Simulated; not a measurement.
# Ga4Se4, a composed functional: a self-consistent calculation at fixed positions

Program: an electronic-structure code (development build), plane waves with its own PAW datasets. The cell is a known structure type with other elements put in, at an estimated volume. It was generated, and needn't be a real material.

## Input

Lengths are in Å, energies in eV and positions fractional. Keys for the starting density, mixing and convergence are left out.

```yaml
crystal:
  lattice:
    - [1.886889, 3.268186, 0.0]
    - [-1.886889, 3.268186, 0.0]
    - [0.0, 0.0, 16.316193]
  atoms:
    - { symbol: Ga, position: [0.33333, 0.33334, 0.17] }
    - { symbol: Ga, position: [0.66666, 0.66667, 0.67] }
    - { symbol: Ga, position: [0.33333, 0.33334, 0.33] }
    - { symbol: Ga, position: [0.66667, 0.66667, 0.83] }
    - { symbol: Se, position: [0.33333, 0.33334, 0.6] }
    - { symbol: Se, position: [0.66666, 0.66667, 0.1] }
    - { symbol: Se, position: [0.33333, 0.33334, 0.9] }
    - { symbol: Se, position: [0.66667, 0.66667, 0.4] }
kpoints:
  mp_grid: { grid: [3, 3, 1], shift: [0, 0, 0] }
magnetization:
  spin_polarized: false
scf:
  occupations: { method: fermi_dirac }
hamiltonian:
  pseudopotentials: { kind: paw }
  xc: { preset: r2scan0, exx: 0.199 }
basis:
  ecutwfc: 500
```

## Result

The hybrid ran on the mesh above. Its free energy and density were then corrected to a 6×6×2 mesh, by adding the change that an r2SCAN run showed between the two meshes.

- Free energy: -37073.1998 eV per cell, -4634.1500 eV per atom (its zero depends on the PAW datasets)
- Valence electrons: 116
- k-points at the start of the run: 3
- Spin: not polarised

Electrons near each atom are the smooth valence density's integral over a sphere (radii in Å: Ga 1.40, Se 1.40). The spheres may overlap, only waves up to 11 Å⁻¹ are summed, and the values aren't ionic charges.

| Atom | Electrons |
|---|---|
| Ga 1 | 12.01 |
| Ga 2 | 12.01 |
| Ga 3 | 12.01 |
| Ga 4 | 12.01 |
| Se 5 | 15.08 |
| Se 6 | 15.08 |
| Se 7 | 15.08 |
| Se 8 | 15.08 |

Long-wave Fourier components of the smooth valence density, as its integral over the cell times exp(-iG·r), in electrons:

| h k l | d, Å | Re | Im |
|---|---|---|---|
| 0 0 2 | 8.158 | -7.45 | 0.00 |
| 0 0 4 | 4.079 | -58.7 | 0.00 |
| 1 1 0 | 3.268 | -42.1 | 0.00 |
| 0 1 0 | 3.268 | -42.1 | 0.00 |
| 1 0 0 | 3.268 | -42.1 | 0.00 |
| 1 1 1 | 3.204 | 5.31 | 0.00 |
| 1 1 -1 | 3.204 | -5.31 | 0.00 |
| 0 1 1 | 3.204 | -5.31 | 0.00 |
| 0 1 -1 | 3.204 | 5.31 | 0.00 |
| 1 0 1 | 3.204 | -5.31 | 0.00 |
| 1 0 -1 | 3.204 | 5.31 | 0.00 |
| 1 1 2 | 3.034 | 3.14 | 0.00 |
| 1 1 -2 | 3.034 | 3.14 | 0.00 |
| 0 1 2 | 3.034 | 3.14 | 0.00 |

This state isn't known to be the ground state.
